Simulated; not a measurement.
# Ba3In4O9, PBE: a self-consistent calculation at fixed positions

Program: an electronic-structure code (development build), plane waves with its own PAW datasets. The cell is a known structure type with other elements put in, at an estimated volume. It was generated, and needn't be a real material.

## Input

Lengths are in Å, energies in eV and positions fractional. Keys for the starting density, mixing and convergence are left out.

```yaml
crystal:
  lattice:
    - [3.020091, 5.230948, 0.0]
    - [-3.020091, 5.230948, 0.0]
    - [0.0, -3.487298, 8.297889]
  atoms:
    - { symbol: Ba, position: [0.0, 0.0, 0.0] }
    - { symbol: Ba, position: [0.1628, 0.1628, 0.4884] }
    - { symbol: Ba, position: [0.5771, 0.5771, 0.7313] }
    - { symbol: In, position: [0.4251, 0.4251, 0.2753] }
    - { symbol: In, position: [0.8658, 0.8658, 0.5974] }
    - { symbol: In, position: [0.7382, 0.7382, 0.2146] }
    - { symbol: In, position: [0.3015, 0.3015, 0.9045] }
    - { symbol: O, position: [0.142, 0.019, 0.744] }
    - { symbol: O, position: [0.583, 0.142, 0.744] }
    - { symbol: O, position: [0.019, 0.583, 0.744] }
    - { symbol: O, position: [0.125, 0.573, 0.411] }
    - { symbol: O, position: [0.713, 0.125, 0.411] }
    - { symbol: O, position: [0.573, 0.713, 0.411] }
    - { symbol: O, position: [0.038, 0.435, 0.084] }
    - { symbol: O, position: [0.611, 0.038, 0.084] }
    - { symbol: O, position: [0.435, 0.611, 0.084] }
kpoints:
  mp_grid: { grid: [4, 4, 2], shift: [0.0, 0.0, 0.0] }
magnetization:
  spin_polarized: false
scf:
  occupations: { method: fermi_dirac }
  lower_state_search: "off"
hamiltonian:
  pseudopotentials: { kind: paw }
  xc: pbe
basis:
  ecutwfc: 420
```

## Result

- Free energy: -45355.2761 eV per cell, -2834.7048 eV per atom (its zero depends on the PAW datasets)
- Energy extrapolated to zero smearing: -45355.2759 eV per cell
- Valence electrons: 136
- k-points at the start of the run: 20
- Spin: not polarised

Electrons near each atom are the smooth valence density's integral over a sphere (radii in Å: Ba 1.40, In 1.40, O 0.95). The spheres may overlap, only waves up to 11 Å⁻¹ are summed, and the values aren't ionic charges.

| Atom | Electrons |
|---|---|
| Ba 1 | 7.45 |
| Ba 2 | 7.41 |
| Ba 3 | 7.37 |
| In 4 | 11.46 |
| In 5 | 11.54 |
| In 6 | 11.45 |
| In 7 | 11.42 |
| O 8 | 5.64 |
| O 9 | 5.64 |
| O 10 | 5.64 |
| O 11 | 5.60 |
| O 12 | 5.60 |
| O 13 | 5.60 |
| O 14 | 5.61 |
| O 15 | 5.61 |
| O 16 | 5.61 |

Long-wave Fourier components of the smooth valence density, as its integral over the cell times exp(-iG·r), in electrons:

| h k l | d, Å | Re | Im |
|---|---|---|---|
| 0 0 1 | 8.298 | -0.55 | -2.51 |
| 0 1 0 | 5.119 | -4.27 | 2.75 |
| 1 0 0 | 5.119 | -4.27 | 2.75 |
| 1 1 -1 | 5.119 | -4.27 | -2.75 |
| 0 1 -1 | 4.822 | -12.2 | -22.6 |
| 1 0 -1 | 4.822 | -12.2 | -22.6 |
| 1 1 0 | 4.822 | -12.2 | 22.6 |
| 0 0 2 | 4.149 | -6.16 | -2.37 |
| 0 1 1 | 4.004 | 2.51 | 3.94 |
| 1 0 1 | 4.004 | 2.51 | 3.94 |
| 1 1 -2 | 4.004 | 2.51 | -3.94 |
| 0 1 -2 | 3.606 | -2.87 | 0.54 |
| 1 0 -2 | 3.606 | -2.87 | 0.54 |
| 1 1 1 | 3.606 | -2.87 | -0.54 |

This state isn't known to be the ground state.
